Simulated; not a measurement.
# Hg2Cl8PtRb2, r2SCAN: a self-consistent calculation at fixed positions

Program: an electronic-structure code (development build), plane waves with its own PAW datasets. The cell is a known structure type with other elements put in, at an estimated volume, with no exact symmetry. It was generated, and needn't be a real material.

## Input

Lengths are in Å, energies in eV and positions fractional. Keys for the starting density, mixing and convergence are left out.

```yaml
crystal:
  lattice:
    - [5.68251075, 3.38707712, 0.01872359]
    - [5.70398684, -3.42313314, 0.01673181]
    - [3.31030332, -0.01327228, -9.27992276]
  atoms:
    - { symbol: Hg, position: [0.158522, 0.147267, 0.599946] }
    - { symbol: Hg, position: [0.877786, 0.889452, 0.380222] }
    - { symbol: Cl, position: [0.860664, 0.961873, 0.674677] }
    - { symbol: Cl, position: [0.02335, 0.130109, 0.299353] }
    - { symbol: Cl, position: [0.912337, 0.38666, 0.860726] }
    - { symbol: Cl, position: [0.682507, 0.094676, 0.157307] }
    - { symbol: Cl, position: [0.025913, 0.625816, 0.111055] }
    - { symbol: Cl, position: [0.350395, 0.922859, 0.835809] }
    - { symbol: Pt, position: [0.977102, 0.959116, 0.019797] }
    - { symbol: Rb, position: [0.327018, 0.370648, 0.862337] }
    - { symbol: Rb, position: [0.587549, 0.649263, 0.180738] }
    - { symbol: Cl, position: [0.360296, 0.342499, 0.495692] }
    - { symbol: Cl, position: [0.648288, 0.626487, 0.482232] }
kpoints:
  mp_grid: { grid: [3, 3, 2], shift: [0.5, 0.5, 0.0] }
magnetization:
  spin_polarized: false
scf:
  occupations: { method: fermi_dirac, width: 0.0749 }
  lower_state_search: "off"
hamiltonian:
  pseudopotentials: { kind: paw }
  xc: r2scan
basis:
  ecutwfc: 500
```

## Result

- Free energy: -55427.2422 eV per cell, -4263.6340 eV per atom (its zero depends on the PAW datasets)
- Energy extrapolated to zero smearing: -55427.2422 eV per cell
- Valence electrons: 132
- k-points at the start of the run: 10
- Spin: not polarised

Electrons near each atom are the smooth valence density's integral over a sphere (radii in Å: Hg 1.40, Cl 1.28, Pt 1.40, Rb 1.40). The spheres may overlap, only waves up to 11 Å⁻¹ are summed, and the values aren't ionic charges.

| Atom | Electrons |
|---|---|
| Hg 1 | 18.61 |
| Hg 2 | 18.70 |
| Cl 3 | 6.14 |
| Cl 4 | 6.45 |
| Cl 5 | 6.22 |
| Cl 6 | 6.71 |
| Cl 7 | 6.61 |
| Cl 8 | 6.23 |
| Pt 9 | 17.53 |
| Rb 10 | 7.52 |
| Rb 11 | 7.50 |
| Cl 12 | 6.37 |
| Cl 13 | 6.15 |

Long-wave Fourier components of the smooth valence density, as its integral over the cell times exp(-iG·r), in electrons:

| h k l | d, Å | Re | Im |
|---|---|---|---|
| 0 0 1 | 9.290 | -5.43 | -5.24 |
| 0 1 0 | 5.766 | 33.4 | -2.01 |
| 1 0 0 | 5.736 | 35.1 | 3.88 |
| 1 1 1 | 5.511 | 30.7 | -2.76 |
| 1 1 0 | 5.368 | 6.61 | 5.77 |
| 0 1 1 | 5.348 | 14.9 | 4.35 |
| 1 0 1 | 5.321 | 27.4 | -1.93 |
| 0 0 2 | 4.645 | 13.3 | -1.20 |
| 0 1 -1 | 4.547 | -23.7 | 10.3 |
| 1 0 -1 | 4.534 | -21.7 | 6.51 |
| 1 1 2 | 4.290 | -8.60 | 8.01 |
| 1 1 -1 | 4.095 | -4.52 | 15.2 |
| 0 1 2 | 3.983 | -4.26 | -3.92 |
| 1 0 2 | 3.971 | 2.28 | -5.44 |

This state isn't known to be the ground state.
